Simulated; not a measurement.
# OSnF2, a composed functional: a self-consistent calculation at fixed positions

Program: an electronic-structure code (development build), plane waves with its own PAW datasets. The system is an isolated atom, molecule or cluster in a periodic box.

## Input

Lengths are in Å, energies in eV and positions fractional. Keys for the starting density, mixing and convergence are left out.

```yaml
crystal:
  lattice:
    - [15.002691, 0.0, 0.0]
    - [0.0, 14.990962, 0.0]
    - [0.0, 0.0, 12.733865]
  atoms:
    - { symbol: O, position: [0.605100249, 0.449741114, 0.465260095] }
    - { symbol: Sn, position: [0.490724638, 0.479332481, 0.500354831] }
    - { symbol: F, position: [0.468786834, 0.60479127, 0.534739905] }
    - { symbol: F, position: [0.394899751, 0.39520873, 0.503601994] }
kpoints:
  mp_grid: { grid: [1, 1, 1], shift: [0, 0, 0] }
magnetization:
  spin_polarized: false
scf:
  occupations: { method: fermi_dirac }
hamiltonian:
  pseudopotentials: { kind: paw }
  xc: { exchange: pbe, correlation: pbe, exx: { coeff: 0.114 } }
basis:
  ecutwfc: 420
```

## Result

- Free energy: -8206.1509 eV per cell, -2051.5377 eV per atom (its zero depends on the PAW datasets)
- Valence electrons: 34
- k-points at the start of the run: 1
- Spin: not polarised

Electrons near each atom are the smooth valence density's integral over a sphere (radii in Å: O 0.95, Sn 1.40, F 0.96). The spheres may overlap, only waves up to 11 Å⁻¹ are summed, and the values aren't ionic charges.

| Atom | Electrons |
|---|---|
| O 1 | 5.54 |
| Sn 2 | 12.70 |
| F 3 | 6.67 |
| F 4 | 6.69 |

Long-wave Fourier components of the smooth valence density, as its integral over the cell times exp(-iG·r), in electrons:

| h k l | d, Å | Re | Im |
|---|---|---|---|
| 1 0 0 | 15.003 | -30.4 | -2.59 |
| 0 1 0 | 14.991 | -30.0 | -3.61 |
| 0 0 1 | 12.734 | -32.9 | 0.36 |
| 1 1 0 | 10.604 | 26.2 | 3.85 |
| 1 -1 0 | 10.604 | 27.6 | -0.75 |
| 1 0 1 | 9.708 | 30.7 | 2.05 |
| 1 0 -1 | 9.708 | 28.2 | 3.20 |
| 0 1 1 | 9.705 | 27.7 | 3.50 |
| 0 1 -1 | 9.705 | 30.3 | 3.65 |
| 1 1 1 | 8.149 | -25.2 | -3.74 |
| 1 1 -1 | 8.149 | -25.3 | -4.06 |
| 1 -1 1 | 8.149 | -29.1 | 1.11 |
| 1 -1 -1 | 8.149 | -24.5 | 0.28 |
| 2 0 0 | 7.501 | 21.3 | 4.76 |

This state isn't known to be the ground state.
